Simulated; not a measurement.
# Pd2, r2SCAN: a self-consistent calculation at fixed positions

Program: an electronic-structure code (development build), plane waves with its own PAW datasets. The cell is a known structure type with other elements put in, at an estimated volume. It was generated, and needn't be a real material.

## Input

Lengths are in Å, energies in eV and positions fractional. Keys for the starting density, mixing and convergence are left out.

```yaml
crystal:
  lattice:
    - [1.886553, 3.773106, 1.886553]
    - [1.886553, 0.0, 1.886553]
    - [-1.886553, 0.0, 1.886553]
  atoms:
    - { symbol: Pd, position: [0.0, 0.0, 0.0], spin: 1.0 }
    - { symbol: Pd, position: [0.5, 0.0, 0.5], spin: -1.0 }
kpoints:
  mp_grid: { grid: [5, 8, 7], shift: [0.0, 0.5, 0.0] }
magnetization:
  spin_polarized: true
scf:
  occupations: { method: fermi_dirac }
hamiltonian:
  pseudopotentials: { kind: paw }
  xc: r2scan
basis:
  ecutwfc: 500
```

## Result

- Free energy: -13971.3296 eV per cell, -6985.6648 eV per atom (its zero depends on the PAW datasets)
- Energy extrapolated to zero smearing: -13971.2804 eV per cell
- Valence electrons: 36
- k-points at the start of the run: 80
- Spin: collinear
- Total spin moment of the cell: about -0.6 μB

Electrons near each atom are the smooth valence density's integral over a sphere (radii in Å: Pd 1.40). The spheres may overlap, only waves up to 11 Å⁻¹ are summed, and the values aren't ionic charges. The spin moments are the program's own, from other spheres that don't overlap.

| Atom | Electrons | Spin moment, μB |
|---|---|---|
| Pd 1 | 17.60 | -0.29 |
| Pd 2 | 17.60 | -0.29 |

Long-wave Fourier components of the smooth valence density, as its integral over the cell times exp(-iG·r), in electrons:

| h k l | d, Å | Re | Im |
|---|---|---|---|
| 1 0 1 | 2.178 | 16.7 | 0.00 |
| 0 1 0 | 2.178 | 16.7 | 0.00 |
| 1 0 -1 | 2.178 | 16.7 | 0.00 |
| 2 1 0 | 2.178 | 16.7 | 0.00 |
| 1 1 1 | 1.887 | 13.5 | 0.00 |
| 1 1 -1 | 1.887 | 13.5 | 0.00 |
| 2 0 0 | 1.887 | 13.5 | 0.00 |
| 0 0 2 | 1.334 | 6.03 | 0.00 |
| 1 -1 1 | 1.334 | 6.03 | 0.00 |
| 1 -1 -1 | 1.334 | 6.03 | 0.00 |
| 2 2 0 | 1.334 | 6.03 | 0.00 |
| 3 1 1 | 1.334 | 6.03 | 0.00 |
| 3 1 -1 | 1.334 | 6.03 | 0.00 |
| 0 1 2 | 1.138 | 3.20 | 0.00 |

This state isn't known to be the ground state.
